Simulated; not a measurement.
# In4Li2Ru2, a composed functional: a self-consistent calculation at fixed positions

Program: an electronic-structure code (development build), plane waves with its own PAW datasets. The cell is strained, with displaced atoms. It was generated, and needn't be a real material.

## Input

Lengths are in Å, energies in eV and positions fractional. Keys for the starting density, mixing and convergence are left out.

```yaml
crystal:
  lattice:
    - [-3.297261, 6.26375, 3.405681]
    - [3.377863, 0.041506, 3.403271]
    - [3.334733, 3.108293, 0.084636]
  atoms:
    - { symbol: In, position: [0.131051, 0.362178, 0.253739] }
    - { symbol: In, position: [0.616345, 0.861542, 0.273622] }
    - { symbol: In, position: [0.381818, 0.11475, 0.761091] }
    - { symbol: In, position: [0.880803, 0.622336, 0.755728] }
    - { symbol: Li, position: [0.005355, 0.999457, 0.999638] }
    - { symbol: Li, position: [0.503783, 0.526248, 0.981838] }
    - { symbol: Ru, position: [0.255634, 0.736079, 0.520035] }
    - { symbol: Ru, position: [0.742837, 0.246821, 0.497976] }
kpoints:
  mp_grid: { grid: [3, 5, 5], shift: [0.0, 0.0, 0.0] }
magnetization:
  spin_polarized: false
scf:
  occupations: { method: fermi_dirac }
hamiltonian:
  pseudopotentials: { kind: paw }
  xc:
    exchange: { pbe: { weight: 1.0, kappa: 0.768, mu: 0.1877 } }
    correlation: { pbe: 1.0 }
basis:
  ecutwfc: 420
```

## Result

- Free energy: -34403.3165 eV per cell, -4300.4146 eV per atom (its zero depends on the PAW datasets)
- Energy extrapolated to zero smearing: -34403.2608 eV per cell
- Valence electrons: 90
- k-points at the start of the run: 38
- Spin: not polarised

Electrons near each atom are the smooth valence density's integral over a sphere (radii in Å: In 1.40, Li 1.40, Ru 1.40). The spheres may overlap, only waves up to 11 Å⁻¹ are summed, and the values aren't ionic charges.

| Atom | Electrons |
|---|---|
| In 1 | 11.55 |
| In 2 | 11.59 |
| In 3 | 11.59 |
| In 4 | 11.54 |
| Li 5 | 2.83 |
| Li 6 | 2.92 |
| Ru 7 | 15.13 |
| Ru 8 | 15.08 |

Long-wave Fourier components of the smooth valence density, as its integral over the cell times exp(-iG·r), in electrons:

| h k l | d, Å | Re | Im |
|---|---|---|---|
| 1 0 0 | 7.545 | -2.00 | -0.75 |
| 0 1 1 | 4.034 | -1.77 | -0.58 |
| 0 1 0 | 4.016 | -0.51 | 0.69 |
| 1 1 1 | 3.830 | -20.1 | -0.25 |
| 2 0 0 | 3.773 | -17.1 | -0.46 |
| 1 -1 0 | 3.764 | -18.9 | 1.36 |
| 1 0 1 | 3.763 | 2.46 | -0.84 |
| 0 0 1 | 3.703 | -19.2 | 1.62 |
| 1 1 0 | 3.360 | -7.78 | -0.71 |
| 1 -1 -1 | 3.335 | -7.66 | 0.40 |
| 2 0 1 | 3.109 | -7.42 | 2.23 |
| 2 1 1 | 3.015 | 2.62 | -0.25 |
| 1 0 -1 | 3.010 | 0.56 | -1.03 |
| 2 -1 0 | 2.958 | 3.44 | -1.18 |

This state isn't known to be the ground state.
